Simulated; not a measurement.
# Tb2PN2, a composed functional: a self-consistent calculation at fixed positions

Program: an electronic-structure code (development build), plane waves with its own PAW datasets. The cell is a known structure type with other elements put in, at an estimated volume. It was generated, and needn't be a real material.

## Input

Lengths are in Å, energies in eV and positions fractional. Keys for the starting density, mixing and convergence are left out.

```yaml
crystal:
  lattice:
    - [0.0, 3.87439, 0.0]
    - [3.87439, 0.0, 0.0]
    - [1.937195, 1.937195, -6.139917]
  atoms:
    - { symbol: Tb, position: [0.344, 0.344, 0.312] }
    - { symbol: Tb, position: [0.656, 0.656, 0.688] }
    - { symbol: P, position: [0.0, 0.0, 0.0] }
    - { symbol: "N", position: [0.25, 0.75, 0.5] }
    - { symbol: "N", position: [0.75, 0.25, 0.5] }
kpoints:
  mp_grid: { grid: [5, 5, 3], shift: [0.0, 0.0, 0.5] }
magnetization:
  spin_polarized: false
scf:
  occupations: { method: fermi_dirac, width: 0.0511 }
  lower_state_search: "off"
hamiltonian:
  pseudopotentials: { kind: paw }
  xc: { exchange: { rpbe: 0.39, slater: 0.61 }, correlation: lda }
basis:
  ecutwfc: 420
```

## Result

- Free energy: -21198.9151 eV per cell, -4239.7830 eV per atom (its zero depends on the PAW datasets)
- Energy extrapolated to zero smearing: -21198.6781 eV per cell
- Valence electrons: 53
- k-points at the start of the run: 24
- Spin: not polarised

Electrons near each atom are the smooth valence density's integral over a sphere (radii in Å: Tb 1.40, P 1.39, N 1.02). The spheres may overlap, only waves up to 11 Å⁻¹ are summed, and the values aren't ionic charges.

| Atom | Electrons |
|---|---|
| Tb 1 | 17.09 |
| Tb 2 | 17.09 |
| P 3 | 4.07 |
| N 4 | 4.77 |
| N 5 | 4.77 |

Long-wave Fourier components of the smooth valence density, as its integral over the cell times exp(-iG·r), in electrons:

| h k l | d, Å | Re | Im |
|---|---|---|---|
| 0 0 1 | 6.140 | -17.9 | 0.00 |
| 0 1 0 | 3.695 | -12.3 | 0.00 |
| 0 1 1 | 3.695 | -12.3 | 0.00 |
| 1 0 0 | 3.695 | -12.3 | 0.00 |
| 1 0 1 | 3.695 | -12.3 | 0.00 |
| 0 0 2 | 3.070 | -7.97 | 0.00 |
| 0 1 2 | 2.814 | 23.2 | 0.00 |
| 0 1 -1 | 2.814 | 23.2 | 0.00 |
| 1 0 2 | 2.814 | 23.2 | 0.00 |
| 1 0 -1 | 2.814 | 23.2 | 0.00 |
| 1 1 1 | 2.740 | 16.5 | 0.00 |
| 1 -1 0 | 2.740 | 16.5 | 0.00 |
| 1 1 0 | 2.502 | -0.83 | 0.00 |
| 1 1 2 | 2.502 | -0.83 | 0.00 |

This state isn't known to be the ground state.
